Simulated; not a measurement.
# Tm4Pt8Si4, a composed functional: a self-consistent calculation at fixed positions

Program: an electronic-structure code (development build), plane waves with its own PAW datasets. The cell is a known structure type with other elements put in, at an estimated volume. It was generated, and needn't be a real material.

## Input

Lengths are in Å, energies in eV and positions fractional. Keys for the starting density, mixing and convergence are left out.

```yaml
crystal:
  lattice:
    - [7.154195, 0.0, 0.0]
    - [0.0, 6.886315, 0.0]
    - [0.0, 0.0, 5.387281]
  atoms:
    - { symbol: Tm, position: [0.0257, 0.25, 0.63381] }
    - { symbol: Tm, position: [0.4743, 0.75, 0.13381] }
    - { symbol: Tm, position: [0.5257, 0.25, 0.86619] }
    - { symbol: Tm, position: [0.9743, 0.75, 0.36619] }
    - { symbol: Pt, position: [0.18212, 0.05092, 0.09147] }
    - { symbol: Pt, position: [0.31788, 0.94908, 0.59147] }
    - { symbol: Pt, position: [0.68212, 0.44908, 0.40853] }
    - { symbol: Pt, position: [0.81788, 0.55092, 0.90853] }
    - { symbol: Pt, position: [0.81788, 0.94908, 0.90853] }
    - { symbol: Pt, position: [0.68212, 0.05092, 0.40853] }
    - { symbol: Pt, position: [0.31788, 0.55092, 0.59147] }
    - { symbol: Pt, position: [0.18212, 0.44908, 0.09147] }
    - { symbol: Si, position: [0.3801, 0.25, 0.3655] }
    - { symbol: Si, position: [0.1199, 0.75, 0.8655] }
    - { symbol: Si, position: [0.8801, 0.25, 0.1345] }
    - { symbol: Si, position: [0.6199, 0.75, 0.6345] }
kpoints:
  mp_grid: { grid: [3, 3, 4], shift: [0.5, 0.0, 0.0] }
magnetization:
  spin_polarized: false
scf:
  occupations: { method: cold, width: 0.0567 }
  lower_state_search: "off"
hamiltonian:
  pseudopotentials: { kind: paw }
  xc: { exchange: { slater: 0.34, rpbe: 0.66 }, correlation: pbe }
basis:
  ecutwfc: 420
```

## Result

- Free energy: -153019.6588 eV per cell, -9563.7287 eV per atom (its zero depends on the PAW datasets)
- Energy extrapolated to zero smearing: -153019.7200 eV per cell
- Valence electrons: 252
- k-points at the start of the run: 12
- Spin: not polarised

Electrons near each atom are the smooth valence density's integral over a sphere (radii in Å: Tm 1.40, Pt 1.40, Si 1.40). The spheres may overlap, only waves up to 11 Å⁻¹ are summed, and the values aren't ionic charges.

| Atom | Electrons |
|---|---|
| Tm 1 | 21.05 |
| Tm 2 | 21.05 |
| Tm 3 | 21.05 |
| Tm 4 | 21.05 |
| Pt 5 | 17.19 |
| Pt 6 | 17.19 |
| Pt 7 | 17.19 |
| Pt 8 | 17.19 |
| Pt 9 | 17.19 |
| Pt 10 | 17.19 |
| Pt 11 | 17.19 |
| Pt 12 | 17.19 |
| Si 13 | 3.92 |
| Si 14 | 3.92 |
| Si 15 | 3.92 |
| Si 16 | 3.92 |

Long-wave Fourier components of the smooth valence density, as its integral over the cell times exp(-iG·r), in electrons:

| h k l | d, Å | Re | Im |
|---|---|---|---|
| 1 0 1 | 4.304 | -6.31 | 0.00 |
| 1 0 -1 | 4.304 | -6.31 | 0.00 |
| 0 1 1 | 4.243 | 30.3 | 0.00 |
| 0 1 -1 | 4.243 | -30.3 | 0.00 |
| 1 1 1 | 3.650 | -13.8 | 0.00 |
| 1 1 -1 | 3.650 | -13.8 | 0.00 |
| 1 -1 1 | 3.650 | 13.8 | 0.00 |
| 1 -1 -1 | 3.650 | 13.8 | 0.00 |
| 0 2 0 | 3.443 | 4.21 | 0.00 |
| 2 1 0 | 3.174 | -37.3 | 0.00 |
| 2 -1 0 | 3.174 | 37.3 | 0.00 |
| 2 0 1 | 2.980 | -17.3 | 0.00 |
| 2 0 -1 | 2.980 | 17.3 | 0.00 |
| 2 1 1 | 2.735 | 50.8 | 0.00 |

This state isn't known to be the ground state.
